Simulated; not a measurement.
# Er4Te4, PBE: a self-consistent calculation at fixed positions

Program: an electronic-structure code (development build), plane waves with its own PAW datasets. The cell is strained, with displaced atoms. It was generated, and needn't be a real material.

## Input

Lengths are in Å, energies in eV and positions fractional. Keys for the starting density, mixing and convergence are left out.

```yaml
crystal:
  lattice:
    - [-3.185034, 6.207805, 3.183973]
    - [3.020569, -2.975686, 5.947047]
    - [3.172236, 3.103474, -0.01194]
  atoms:
    - { symbol: Er, position: [0.010137, 0.985329, 0.958421] }
    - { symbol: Er, position: [0.976345, 0.53008, 0.543328] }
    - { symbol: Er, position: [0.427139, 0.748989, 0.781644] }
    - { symbol: Er, position: [0.500353, 0.273365, 0.204631] }
    - { symbol: Te, position: [0.206765, 0.392381, 0.851154] }
    - { symbol: Te, position: [0.20524, 0.850986, 0.359749] }
    - { symbol: Te, position: [0.703329, 0.13015, 0.662263] }
    - { symbol: Te, position: [0.732616, 0.608868, 0.191542] }
kpoints:
  mp_grid: { grid: [3, 3, 4], shift: [0.0, 0.5, 0.0] }
magnetization:
  spin_polarized: false
scf:
  occupations: { method: fermi_dirac }
  lower_state_search: "off"
hamiltonian:
  pseudopotentials: { kind: paw }
  xc: pbe
basis:
  ecutwfc: 420
```

## Result

- Free energy: -76274.6142 eV per cell, -9534.3268 eV per atom (its zero depends on the PAW datasets)
- Energy extrapolated to zero smearing: -76273.5136 eV per cell
- Valence electrons: 152
- k-points at the start of the run: 19
- Spin: not polarised

Electrons near each atom are the smooth valence density's integral over a sphere (radii in Å: Er 1.40, Te 1.40). The spheres may overlap, only waves up to 11 Å⁻¹ are summed, and the values aren't ionic charges.

| Atom | Electrons |
|---|---|
| Er 1 | 20.04 |
| Er 2 | 20.20 |
| Er 3 | 20.08 |
| Er 4 | 20.08 |
| Te 5 | 14.33 |
| Te 6 | 14.46 |
| Te 7 | 14.27 |
| Te 8 | 14.34 |

Long-wave Fourier components of the smooth valence density, as its integral over the cell times exp(-iG·r), in electrons:

| h k l | d, Å | Re | Im |
|---|---|---|---|
| 1 0 0 | 7.278 | 3.96 | -6.72 |
| 0 1 0 | 7.195 | -6.85 | 7.01 |
| 1 -1 0 | 5.623 | -10.2 | -12.8 |
| 1 1 0 | 4.726 | 11.9 | 6.38 |
| 0 0 1 | 4.269 | 5.91 | 9.03 |
| 1 0 1 | 4.220 | 2.31 | 2.46 |
| 0 1 1 | 3.763 | 7.41 | -1.36 |
| 1 -1 1 | 3.714 | -9.70 | -9.05 |
| 2 0 0 | 3.639 | 19.2 | -4.58 |
| 0 2 0 | 3.597 | -0.11 | 0.96 |
| 0 1 -1 | 3.586 | 21.0 | -10.3 |
| 1 1 1 | 3.570 | 21.1 | -0.82 |
| 2 -1 0 | 3.499 | 17.3 | -4.62 |
| 1 -2 0 | 3.471 | 18.1 | 7.99 |

This state isn't known to be the ground state.
